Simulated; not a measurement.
# O4I2Bi2Ba2, r2SCAN: a self-consistent calculation at fixed positions

Program: an electronic-structure code (development build), plane waves with its own PAW datasets. The cell matches entry 1533337 of the Crystallography Open Database, at 0.978 times its volume per atom.

## Input

Lengths are in Å, energies in eV and positions fractional. Keys for the starting density, mixing and convergence are left out.

```yaml
crystal:
  lattice:
    - [6.004917, 0.0, 0.0]
    - [3.002459, -6.959875, 0.0]
    - [0.0, 0.0, -5.778586]
  atoms:
    - { symbol: O, position: [0.251, 0.0, 0.0] }
    - { symbol: O, position: [0.749, 0.0, 0.5] }
    - { symbol: O, position: [0.749, 0.0, 0.0] }
    - { symbol: O, position: [0.251, 0.0, 0.5] }
    - { symbol: I, position: [0.748, 0.504, 0.75] }
    - { symbol: I, position: [0.252, 0.496, 0.25] }
    - { symbol: Bi, position: [0.0689, 0.8622, 0.75] }
    - { symbol: Bi, position: [0.9311, 0.1378, 0.25] }
    - { symbol: Ba, position: [0.3971, 0.2058, 0.75] }
    - { symbol: Ba, position: [0.6029, 0.7942, 0.25] }
kpoints:
  mp_grid: { grid: [3, 3, 3], shift: [0.0, 0.0, 0.5] }
magnetization:
  spin_polarized: false
scf:
  occupations: { method: fermi_dirac }
  lower_state_search: "off"
hamiltonian:
  pseudopotentials: { kind: paw }
  xc: r2scan
basis:
  ecutwfc: 500
```

## Result

- Free energy: -54090.3756 eV per cell, -5409.0376 eV per atom (its zero depends on the PAW datasets)
- Energy extrapolated to zero smearing: -54090.3756 eV per cell
- Valence electrons: 108
- k-points at the start of the run: 8
- Spin: not polarised

Electrons near each atom are the smooth valence density's integral over a sphere (radii in Å: O 0.95, I 1.40, Bi 1.40, Ba 1.40). The spheres may overlap, only waves up to 11 Å⁻¹ are summed, and the values aren't ionic charges.

| Atom | Electrons |
|---|---|
| O 1 | 5.66 |
| O 2 | 5.66 |
| O 3 | 5.66 |
| O 4 | 5.66 |
| I 5 | 15.16 |
| I 6 | 15.16 |
| Bi 7 | 12.64 |
| Bi 8 | 12.64 |
| Ba 9 | 7.44 |
| Ba 10 | 7.44 |

Long-wave Fourier components of the smooth valence density, as the integral over the cell of the density times exp(-iG·r), in electrons:

| h k l | d, Å | Re | Im |
|---|---|---|---|
| 0 1 0 | 6.960 | 13.6 | 0.00 |
| 1 0 0 | 5.514 | 9.89 | 0.00 |
| 1 1 0 | 5.514 | 9.89 | 0.00 |
| 0 1 1 | 4.446 | -5.65 | 0.00 |
| 0 1 -1 | 4.446 | 5.65 | 0.00 |
| 1 0 1 | 3.989 | -10.2 | 0.00 |
| 1 0 -1 | 3.989 | 10.2 | 0.00 |
| 1 1 1 | 3.989 | 10.2 | 0.00 |
| 1 1 -1 | 3.989 | -10.2 | 0.00 |
| 1 2 0 | 3.672 | 9.08 | 0.00 |
| 1 -1 0 | 3.672 | 9.08 | 0.00 |
| 0 2 0 | 3.480 | 32.1 | 0.00 |
| 1 2 1 | 3.099 | -43.4 | 0.00 |
| 1 2 -1 | 3.099 | 43.4 | 0.00 |

This state isn't known to be the ground state.
